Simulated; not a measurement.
# SnMnF6, PBEsol +U: a self-consistent calculation at fixed positions

Program: an electronic-structure code (development build), plane waves with its own PAW datasets. The cell is strained, with displaced atoms. It was generated, and needn't be a real material.

## Input

Lengths are in Å, energies in eV and positions fractional. Keys for the starting density, mixing and convergence are left out.

```yaml
crystal:
  lattice:
    - [2.670843, 4.327985, 0.165176]
    - [-2.800921, 4.403086, 0.066584]
    - [0.129231, -2.793814, 4.39708]
  atoms:
    - { symbol: Sn, position: [0.998807, 0.991722, 0.982659] }
    - { symbol: Mn, position: [0.486375, 0.498298, 0.487971] }
    - { symbol: F, position: [0.407281, 0.807156, 0.253415] }
    - { symbol: F, position: [0.027843, 0.428879, 0.247771] }
    - { symbol: F, position: [0.818425, 0.004815, 0.25107] }
    - { symbol: F, position: [0.582118, 0.166259, 0.736254] }
    - { symbol: F, position: [0.979011, 0.575174, 0.747969] }
    - { symbol: F, position: [0.203492, 0.96514, 0.760192] }
kpoints:
  mp_grid: { grid: [4, 4, 4], shift: [0.5, 0.0, 0.5] }
magnetization:
  spin_polarized: true
scf:
  occupations: { method: fermi_dirac, width: 0.019 }
hamiltonian:
  pseudopotentials: { kind: paw }
  xc: pbesol
  hubbard:
    projectors: all-electron-ortho-atomic
    sites: [{ species: Mn, l: d, u: 5.37, j: 0.81 }]
    double_counting: amf
basis:
  ecutwfc: 420
```

## Result

- Free energy: -14625.1245 eV per cell, -1828.1406 eV per atom (its zero depends on the PAW datasets)
- Energy extrapolated to zero smearing: -14625.1245 eV per cell
- Valence electrons: 71
- k-points at the start of the run: 32
- Spin: collinear
- Total spin moment of the cell: about 1.0 μB

Electrons near each atom are the smooth valence density's integral over a sphere (radii in Å: Sn 1.40, Mn 1.40, F 0.96). The spheres may overlap, only waves up to 11 Å⁻¹ are summed, and the values aren't ionic charges. The spin moments are the program's own, from other spheres that don't overlap.

| Atom | Electrons | Spin moment, μB |
|---|---|---|
| Sn 1 | 13.16 | 0.00 |
| Mn 2 | 13.46 | 0.87 |
| F 3 | 6.69 | 0.01 |
| F 4 | 6.67 | 0.01 |
| F 5 | 6.71 | 0.01 |
| F 6 | 6.68 | 0.01 |
| F 7 | 6.70 | 0.01 |
| F 8 | 6.80 | 0.01 |

Eigenvalues of the Hubbard occupation matrices (spin up; spin down):

- Mn 2 3d: 0.02 0.03 1.00 1.00 1.00; 0.01 0.04 0.05 1.00 1.00

Long-wave Fourier components of the smooth valence density, as its integral over the cell times exp(-iG·r), in electrons:

| h k l | d, Å | Re | Im |
|---|---|---|---|
| 0 0 1 | 4.467 | -2.15 | 0.12 |
| 0 1 0 | 4.426 | 4.68 | 2.19 |
| 1 0 0 | 4.407 | 4.39 | -1.88 |
| 1 1 -1 | 4.082 | 3.27 | -0.50 |
| 0 1 -1 | 3.853 | 16.8 | -1.74 |
| 1 1 0 | 3.747 | 15.9 | 2.35 |
| 1 0 -1 | 3.674 | 18.0 | -0.50 |
| 1 0 1 | 2.783 | 20.4 | 1.13 |
| 1 -1 0 | 2.733 | 2.31 | 0.53 |
| 0 1 1 | 2.722 | 20.4 | 3.03 |
| 1 2 -1 | 2.599 | 4.35 | -0.04 |
| 1 1 -2 | 2.591 | 18.6 | -2.84 |
| 2 1 -1 | 2.535 | 2.61 | -0.20 |
| 1 -1 1 | 2.373 | 17.8 | -2.79 |

This state isn't known to be the ground state.
